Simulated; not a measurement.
# La2SiMgO6, PBE: a self-consistent calculation at fixed positions

Program: an electronic-structure code (development build), plane waves with its own PAW datasets. The cell is a known structure type with other elements put in, then strained and with its atoms displaced. It was generated, and needn't be a real material.

## Input

Lengths are in Å, energies in eV and positions fractional. Keys for the starting density, mixing and convergence are left out.

```yaml
crystal:
  lattice:
    - [2.634274, 1.493579, 4.303013]
    - [-2.709151, 1.53716, 4.333853]
    - [0.000304, -3.066208, 4.331136]
  atoms:
    - { symbol: La, position: [0.766624, 0.743783, 0.690124] }
    - { symbol: Si, position: [0.565432, 0.501915, 0.470537] }
    - { symbol: Mg, position: [0.936094, 0.995715, 0.009681] }
    - { symbol: O, position: [0.754026, 0.282883, 0.74357] }
    - { symbol: O, position: [0.817527, 0.670382, 0.255899] }
    - { symbol: O, position: [0.213669, 0.802014, 0.720494] }
    - { symbol: O, position: [0.22352, 0.258545, 0.727189] }
    - { symbol: O, position: [0.750429, 0.217962, 0.32282] }
    - { symbol: O, position: [0.269103, 0.770925, 0.224694] }
    - { symbol: La, position: [0.275149, 0.257305, 0.20756] }
kpoints:
  mp_grid: { grid: [4, 4, 4], shift: [0.5, 0.0, 0.5] }
magnetization:
  spin_polarized: false
scf:
  occupations: { method: fermi_dirac }
  lower_state_search: "off"
hamiltonian:
  pseudopotentials: { kind: paw }
  xc: pbe
basis:
  ecutwfc: 420
```

## Result

- Free energy: -18475.2892 eV per cell, -1847.5289 eV per atom (its zero depends on the PAW datasets)
- Energy extrapolated to zero smearing: -18475.2892 eV per cell
- Valence electrons: 72
- k-points at the start of the run: 32
- Spin: not polarised

Electrons near each atom are the smooth valence density's integral over a sphere (radii in Å: La 1.40, Si 1.40, Mg 1.40, O 0.95). The spheres may overlap, only waves up to 11 Å⁻¹ are summed, and the values aren't ionic charges.

| Atom | Electrons |
|---|---|
| La 1 | 8.38 |
| Si 2 | 6.23 |
| Mg 3 | 11.39 |
| O 4 | 5.93 |
| O 5 | 6.04 |
| O 6 | 5.73 |
| O 7 | 5.68 |
| O 8 | 5.90 |
| O 9 | 5.70 |
| La 10 | 8.29 |

Long-wave Fourier components of the smooth valence density, as its integral over the cell times exp(-iG·r), in electrons:

| h k l | d, Å | Re | Im |
|---|---|---|---|
| 0 1 0 | 4.386 | 5.20 | -0.51 |
| 0 0 1 | 4.327 | 1.88 | -0.44 |
| 1 1 1 | 4.322 | 7.16 | 3.77 |
| 1 0 0 | 4.303 | 9.22 | 3.56 |
| 1 0 1 | 3.765 | 6.41 | -1.07 |
| 0 1 1 | 3.765 | 8.57 | 0.55 |
| 1 1 0 | 3.732 | 7.37 | 1.16 |
| 1 -1 0 | 2.671 | 3.98 | -3.28 |
| 0 1 -1 | 2.670 | 4.71 | -0.23 |
| 1 2 1 | 2.668 | 5.12 | -0.69 |
| 1 1 2 | 2.653 | 5.19 | 8.74 |
| 1 0 -1 | 2.633 | 4.44 | -2.09 |
| 2 1 1 | 2.631 | 3.71 | 6.50 |
| 1 -1 1 | 2.285 | 6.03 | 3.42 |

This state isn't known to be the ground state.
